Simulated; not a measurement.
# Tl2Ga2Se4, PBE: a self-consistent calculation at fixed positions

Program: an electronic-structure code (development build), plane waves with its own PAW datasets. The cell is a crystal's, with a point defect. It was generated, and needn't be a real material. It carries a charge of -1 e.

## Input

Lengths are in Å, energies in eV and positions fractional. Keys for the starting density, mixing and convergence are left out.

```yaml
crystal:
  lattice:
    - [0.021159, -0.101953, 6.27318]
    - [4.086758, -4.109179, 3.213839]
    - [4.307118, 4.350698, -3.187286]
  atoms:
    - { symbol: Tl, position: [0.253896, 0.969595, 0.99321] }
    - { symbol: Tl, position: [0.720186, 0.038311, 0.983432] }
    - { symbol: Ga, position: [0.760257, 0.533891, 0.515917] }
    - { symbol: Se, position: [0.203413, 0.52993, 0.463906] }
    - { symbol: Se, position: [0.664239, 0.472176, 0.832442] }
    - { symbol: Se, position: [0.157631, 0.192639, 0.518226] }
    - { symbol: Ga, position: [0.317037, 0.529883, 0.145362] }
    - { symbol: Se, position: [0.890653, 0.774138, 0.520918] }
kpoints:
  mp_grid: { grid: [4, 3, 3], shift: [0.0, 0.0, 0.0] }
magnetization:
  spin_polarized: false
scf:
  occupations: { method: fermi_dirac, width: 0.0156 }
  lower_state_search: "off"
hamiltonian:
  pseudopotentials: { kind: paw }
  xc: pbe
total_charge: -1
basis:
  ecutwfc: 420
```

## Result

- Free energy: -52320.0035 eV per cell, -6540.0004 eV per atom (its zero depends on the PAW datasets)
- Energy extrapolated to zero smearing: -52320.0009 eV per cell
- Valence electrons: 117
- k-points at the start of the run: 19
- Spin: not polarised

Electrons near each atom are the smooth valence density's integral over a sphere (radii in Å: Tl 1.40, Ga 1.40, Se 1.40). The spheres may overlap, only waves up to 11 Å⁻¹ are summed, and the values aren't ionic charges.

| Atom | Electrons |
|---|---|
| Tl 1 | 11.23 |
| Tl 2 | 11.24 |
| Ga 3 | 12.41 |
| Se 4 | 15.60 |
| Se 5 | 14.92 |
| Se 6 | 15.05 |
| Ga 7 | 11.79 |
| Se 8 | 15.80 |

Long-wave Fourier components of the smooth valence density, as the integral over the cell of the density times exp(-iG·r), in electrons:

| h k l | d, Å | Re | Im |
|---|---|---|---|
| 0 0 1 | 6.093 | -18.0 | 6.35 |
| 0 1 0 | 5.750 | -22.5 | 4.89 |
| 1 1 -1 | 5.091 | 10.4 | -3.72 |
| 1 1 0 | 5.040 | -1.92 | 2.32 |
| 1 0 -1 | 5.003 | -8.14 | 5.23 |
| 1 0 0 | 4.938 | 9.02 | -3.30 |
| 0 1 1 | 4.192 | 24.8 | -4.49 |
| 0 1 -1 | 4.172 | 17.3 | -6.46 |
| 1 1 -2 | 3.303 | -27.3 | -0.33 |
| 1 0 -2 | 3.283 | 32.1 | -1.94 |
| 1 1 1 | 3.261 | 41.1 | -1.16 |
| 1 0 1 | 3.228 | -44.4 | 1.96 |
| 1 2 -1 | 3.200 | 29.0 | 7.58 |
| 1 2 0 | 3.191 | -28.7 | -3.34 |

This state isn't known to be the ground state.
